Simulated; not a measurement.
# Rb2Tm2Cd2Pd6, r2SCAN: a self-consistent calculation at fixed positions

Program: an electronic-structure code (development build), plane waves with its own PAW datasets. The cell is a known structure type with other elements put in, then strained and with its atoms displaced. It was generated, and needn't be a real material.

## Input

Lengths are in Å, energies in eV and positions fractional. Keys for the starting density, mixing and convergence are left out.

```yaml
crystal:
  lattice:
    - [3.84352, 0.017627, 0.032316]
    - [1.888492, -7.379098, 0.076105]
    - [-0.084803, 0.08335, -10.120883]
  atoms:
    - { symbol: Rb, position: [0.265493, 0.492184, 0.25223] }
    - { symbol: Rb, position: [0.745915, 0.500327, 0.751786] }
    - { symbol: Tm, position: [0.018897, 0.004041, 0.500294] }
    - { symbol: Tm, position: [0.989492, 0.989571, 0.998927] }
    - { symbol: Cd, position: [0.489228, 0.087477, 0.761322] }
    - { symbol: Cd, position: [0.53944, 0.894054, 0.261485] }
    - { symbol: Pd, position: [0.416362, 0.239246, 0.55961] }
    - { symbol: Pd, position: [0.585412, 0.775615, 0.042856] }
    - { symbol: Pd, position: [0.596371, 0.776452, 0.464808] }
    - { symbol: Pd, position: [0.436558, 0.239342, 0.965974] }
    - { symbol: Pd, position: [0.066021, 0.884732, 0.752367] }
    - { symbol: Pd, position: [0.960995, 0.123821, 0.244845] }
kpoints:
  mp_grid: { grid: [5, 3, 2], shift: [0.0, 0.5, 0.5] }
magnetization:
  spin_polarized: false
scf:
  occupations: { method: fermi_dirac }
  lower_state_search: standard
hamiltonian:
  pseudopotentials: { kind: paw }
  xc: r2scan
basis:
  ecutwfc: 500
```

## Result

- Free energy: -90847.6612 eV per cell, -7570.6384 eV per atom (its zero depends on the PAW datasets)
- Energy extrapolated to zero smearing: -90847.2834 eV per cell
- Valence electrons: 212
- k-points at the start of the run: 15
- Spin: not polarised

Electrons near each atom are the smooth valence density's integral over a sphere (radii in Å: Rb 1.40, Tm 1.40, Cd 1.40, Pd 1.40). The spheres may overlap, only waves up to 11 Å⁻¹ are summed, and the values aren't ionic charges.

| Atom | Electrons |
|---|---|
| Rb 1 | 7.49 |
| Rb 2 | 7.49 |
| Tm 3 | 21.21 |
| Tm 4 | 21.30 |
| Cd 5 | 19.41 |
| Cd 6 | 19.36 |
| Pd 7 | 17.48 |
| Pd 8 | 17.52 |
| Pd 9 | 17.60 |
| Pd 10 | 17.45 |
| Pd 11 | 17.53 |
| Pd 12 | 17.40 |

Long-wave Fourier components of the smooth valence density, as its integral over the cell times exp(-iG·r), in electrons:

| h k l | d, Å | Re | Im |
|---|---|---|---|
| 0 0 1 | 10.119 | 1.38 | 1.80 |
| 0 1 0 | 7.387 | 89.7 | 1.21 |
| 0 1 -1 | 6.014 | -14.6 | -2.02 |
| 0 1 1 | 5.920 | 15.6 | 0.56 |
| 0 0 2 | 5.059 | 13.9 | -0.49 |
| 0 1 -2 | 4.207 | 11.0 | -1.40 |
| 0 1 2 | 4.143 | 3.35 | 4.31 |
| 1 0 0 | 3.728 | -17.1 | 2.25 |
| 1 1 0 | 3.711 | 0.44 | 1.14 |
| 0 2 0 | 3.693 | 5.42 | 8.02 |
| 1 0 -1 | 3.512 | -10.9 | 5.29 |
| 1 1 -1 | 3.507 | 27.2 | 4.19 |
| 0 2 -1 | 3.488 | -5.38 | -2.64 |
| 1 0 1 | 3.484 | 9.04 | 1.36 |

This state isn't known to be the ground state.
